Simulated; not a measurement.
# TmRu2Ge2, PBE: a self-consistent calculation at fixed positions

Program: an electronic-structure code (development build), plane waves with its own PAW datasets. The cell is a slab in vacuum. It was generated, and needn't be a real material.

## Input

Lengths are in Å, energies in eV and positions fractional. Keys for the starting density, mixing and convergence are left out.

```yaml
crystal:
  lattice:
    - [5.788716, 0.0, 0.0]
    - [1.514772, -3.976253, 0.0]
    - [0.0, 0.0, 16.829324]
  atoms:
    - { symbol: Tm, position: [0.193496, 0.873851, 0.098154] }
    - { symbol: Ru, position: [0.582014, 0.19196, 0.057703] }
    - { symbol: Ru, position: [0.731595, 0.618212, 0.156357] }
    - { symbol: Ge, position: [0.541249, 0.290364, 0.194508] }
    - { symbol: Ge, position: [0.779354, 0.699098, 0.027216] }
kpoints:
  mp_grid: { grid: [4, 5, 1], shift: [0.5, 0.5, 0.0] }
magnetization:
  spin_polarized: false
scf:
  occupations: { method: fermi_dirac }
  lower_state_search: "off"
hamiltonian:
  pseudopotentials: { kind: paw }
  xc: pbe
basis:
  ecutwfc: 420
```

## Result

- Free energy: -33254.7872 eV per cell, -6650.9574 eV per atom (its zero depends on the PAW datasets)
- Energy extrapolated to zero smearing: -33254.5371 eV per cell
- Valence electrons: 83
- k-points at the start of the run: 10
- Spin: not polarised

Electrons near each atom are the smooth valence density's integral over a sphere (radii in Å: Tm 1.40, Ru 1.40, Ge 1.40). The spheres may overlap, only waves up to 11 Å⁻¹ are summed, and the values aren't ionic charges.

| Atom | Electrons |
|---|---|
| Tm 1 | 20.79 |
| Ru 2 | 15.48 |
| Ru 3 | 15.39 |
| Ge 4 | 13.36 |
| Ge 5 | 13.71 |

Long-wave Fourier components of the smooth valence density, as its integral over the cell times exp(-iG·r), in electrons:

| h k l | d, Å | Re | Im |
|---|---|---|---|
| 0 0 1 | 16.829 | 60.2 | -47.0 |
| 0 0 2 | 8.415 | 14.9 | -56.9 |
| 0 0 3 | 5.610 | -12.6 | -34.1 |
| 1 0 0 | 5.410 | -16.1 | 16.8 |
| 1 0 1 | 5.150 | -0.34 | 23.4 |
| 1 0 -1 | 5.150 | -15.7 | -0.80 |
| 1 0 2 | 4.550 | 10.0 | 11.6 |
| 1 0 -2 | 4.550 | 0.26 | -6.55 |
| 0 0 4 | 4.207 | -11.1 | -11.2 |
| 0 1 0 | 3.976 | 1.90 | 9.53 |
| 1 1 0 | 3.943 | 5.63 | 2.83 |
| 1 0 3 | 3.894 | 1.20 | -0.08 |
| 1 0 -3 | 3.894 | 10.7 | 5.81 |
| 0 1 1 | 3.870 | 6.83 | 12.8 |

This state isn't known to be the ground state.
